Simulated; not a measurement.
# GeSiHo2Ti2, a composed functional +U: a self-consistent calculation at fixed positions

Program: an electronic-structure code (development build), plane waves with its own PAW datasets. The cell is a crystal's, with a point defect. It was generated, and needn't be a real material.

## Input

Lengths are in Å, energies in eV and positions fractional. Keys for the starting density, mixing and convergence are left out.

```yaml
crystal:
  lattice:
    - [3.997575, -0.019396, 0.00166]
    - [-0.019396, 4.008274, 0.000262]
    - [0.003124, 0.000493, 7.537987]
  atoms:
    - { symbol: Ge, position: [0.246123, 0.233864, 0.245046] }
    - { symbol: Si, position: [0.73253, 0.769679, 0.746549] }
    - { symbol: Ho, position: [0.261738, 0.252542, 0.66248] }
    - { symbol: Ho, position: [0.744691, 0.758759, 0.341859] }
    - { symbol: Ti, position: [0.731728, 0.24503, 0.991173] }
    - { symbol: Ti, position: [0.233764, 0.762823, 0.99052] }
kpoints:
  mp_grid: { grid: [5, 5, 3], shift: [0.5, 0.5, 0.5] }
magnetization:
  spin_polarized: false
scf:
  occupations: { method: fermi_dirac }
hamiltonian:
  pseudopotentials: { kind: paw }
  xc: { exchange: slater, correlation: lyp }
  hubbard:
    projectors: all-electron-ortho-atomic
    sites:
      - { species: Ho, l: f, u_eff: 5.61 }
      - { species: Ti, l: d, u_eff: 4.4 }
basis:
  ecutwfc: 420
```

## Result

- Free energy: -31641.6858 eV per cell, -5273.6143 eV per atom (its zero depends on the PAW datasets)
- Energy extrapolated to zero smearing: -31641.4950 eV per cell
- Valence electrons: 84
- k-points at the start of the run: 38
- Spin: not polarised

Electrons near each atom are the smooth valence density's integral over a sphere (radii in Å: Ge 1.40, Si 1.40, Ho 1.40, Ti 1.40). The spheres may overlap, only waves up to 11 Å⁻¹ are summed, and the values aren't ionic charges.

| Atom | Electrons |
|---|---|
| Ge 1 | 13.21 |
| Si 2 | 3.53 |
| Ho 3 | 19.03 |
| Ho 4 | 18.97 |
| Ti 5 | 10.92 |
| Ti 6 | 10.88 |

Eigenvalues of the Hubbard occupation matrices (for one spin):

- Ho 3 4f: 0.01 0.23 1.00 1.00 1.00 1.00 1.00
- Ho 4 4f: 0.01 0.24 1.00 1.00 1.00 1.00 1.00
- Ti 5 3d: 0.14 0.18 0.24 0.24 0.59
- Ti 6 3d: 0.19 0.25 0.26 0.31 0.34

Long-wave Fourier components of the smooth valence density, as its integral over the cell times exp(-iG·r), in electrons:

| h k l | d, Å | Re | Im |
|---|---|---|---|
| 0 0 1 | 7.538 | 1.59 | -8.20 |
| 0 1 0 | 4.008 | 3.05 | -9.19 |
| 1 0 0 | 3.997 | -1.80 | -9.17 |
| 0 0 2 | 3.769 | -9.32 | 1.58 |
| 0 1 1 | 3.539 | 13.7 | -2.44 |
| 0 1 -1 | 3.539 | -12.5 | 0.98 |
| 1 0 1 | 3.533 | 13.8 | -1.72 |
| 1 0 -1 | 3.530 | -12.3 | 0.24 |
| 1 -1 0 | 2.844 | 22.7 | -1.92 |
| 1 1 0 | 2.817 | -22.5 | 1.40 |
| 0 1 2 | 2.746 | -23.8 | 9.71 |
| 0 1 -2 | 2.745 | 22.9 | 8.01 |
| 1 0 2 | 2.743 | -22.9 | 9.45 |
| 1 0 -2 | 2.741 | 23.6 | 8.60 |

This state isn't known to be the ground state.
